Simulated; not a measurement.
# Ba3Tm4O9, RPBE: a self-consistent calculation at fixed positions

Program: an electronic-structure code (development build), plane waves with its own PAW datasets. The cell matches entry 2002469 of the Crystallography Open Database, at 1.038 times its volume per atom.

## Input

Lengths are in Å, energies in eV and positions fractional. Keys for the starting density, mixing and convergence are left out.

```yaml
crystal:
  lattice:
    - [3.06523188, 1.76971129, 8.42191643]
    - [-3.06523188, 1.76971129, 8.42191643]
    - [0.0, -3.53942258, 8.42191643]
  atoms:
    - { symbol: Ba, position: [0.0, 0.0, 0.0] }
    - { symbol: Ba, position: [0.1628, 0.1628, 0.1628] }
    - { symbol: Ba, position: [0.5771, 0.5771, 0.5771] }
    - { symbol: Tm, position: [0.4251, 0.4251, 0.4251] }
    - { symbol: Tm, position: [0.8658, 0.8658, 0.8658] }
    - { symbol: Tm, position: [0.7382, 0.7382, 0.7382] }
    - { symbol: Tm, position: [0.3015, 0.3015, 0.3015] }
    - { symbol: O, position: [0.142, 0.019, 0.583] }
    - { symbol: O, position: [0.583, 0.142, 0.019] }
    - { symbol: O, position: [0.019, 0.583, 0.142] }
    - { symbol: O, position: [0.125, 0.573, 0.713] }
    - { symbol: O, position: [0.713, 0.125, 0.573] }
    - { symbol: O, position: [0.573, 0.713, 0.125] }
    - { symbol: O, position: [0.038, 0.435, 0.611] }
    - { symbol: O, position: [0.611, 0.038, 0.435] }
    - { symbol: O, position: [0.435, 0.611, 0.038] }
kpoints:
  mp_grid: { grid: [4, 4, 4], shift: [0.0, 0.0, 0.0] }
magnetization:
  spin_polarized: false
scf:
  occupations: { method: fermi_dirac }
  lower_state_search: "off"
hamiltonian:
  pseudopotentials: { kind: paw }
  xc: rpbe
basis:
  ecutwfc: 420
```

## Result

- Free energy: -74715.4497 eV per cell, -4669.7156 eV per atom (its zero depends on the PAW datasets)
- Energy extrapolated to zero smearing: -74714.5770 eV per cell
- Valence electrons: 176
- k-points at the start of the run: 14
- Spin: not polarised

Electrons near each atom are the smooth valence density's integral over a sphere (radii in Å: Ba 1.40, Tm 1.40, O 0.95). The spheres may overlap, only waves up to 11 Å⁻¹ are summed, and the values aren't ionic charges.

| Atom | Electrons |
|---|---|
| Ba 1 | 7.45 |
| Ba 2 | 7.42 |
| Ba 3 | 7.39 |
| Tm 4 | 21.01 |
| Tm 5 | 21.07 |
| Tm 6 | 20.99 |
| Tm 7 | 20.95 |
| O 8 | 5.67 |
| O 9 | 5.67 |
| O 10 | 5.67 |
| O 11 | 5.64 |
| O 12 | 5.64 |
| O 13 | 5.64 |
| O 14 | 5.66 |
| O 15 | 5.66 |
| O 16 | 5.66 |

Long-wave Fourier components of the smooth valence density, as the integral over the cell of the density times exp(-iG·r), in electrons:

| h k l | d, Å | Re | Im |
|---|---|---|---|
| 1 1 1 | 8.422 | 0.14 | -10.5 |
| 0 0 1 | 5.196 | -10.0 | 5.95 |
| 0 1 0 | 5.196 | -10.0 | 5.95 |
| 1 0 0 | 5.196 | -10.0 | 5.95 |
| 0 1 1 | 4.894 | -24.3 | 43.5 |
| 1 0 1 | 4.894 | -24.3 | 43.5 |
| 1 1 0 | 4.894 | -24.3 | 43.5 |
| 2 2 2 | 4.211 | -16.4 | -3.55 |
| 1 1 2 | 4.064 | 2.09 | 4.45 |
| 1 2 1 | 4.064 | 2.09 | 4.45 |
| 2 1 1 | 4.064 | 2.09 | 4.45 |
| 2 1 2 | 3.660 | -12.7 | -5.79 |
| 1 2 2 | 3.660 | -12.7 | -5.79 |
| 2 2 1 | 3.660 | -12.7 | -5.79 |

This state isn't known to be the ground state. Spin polarisation was switched off, and a magnetic state may lie much lower.
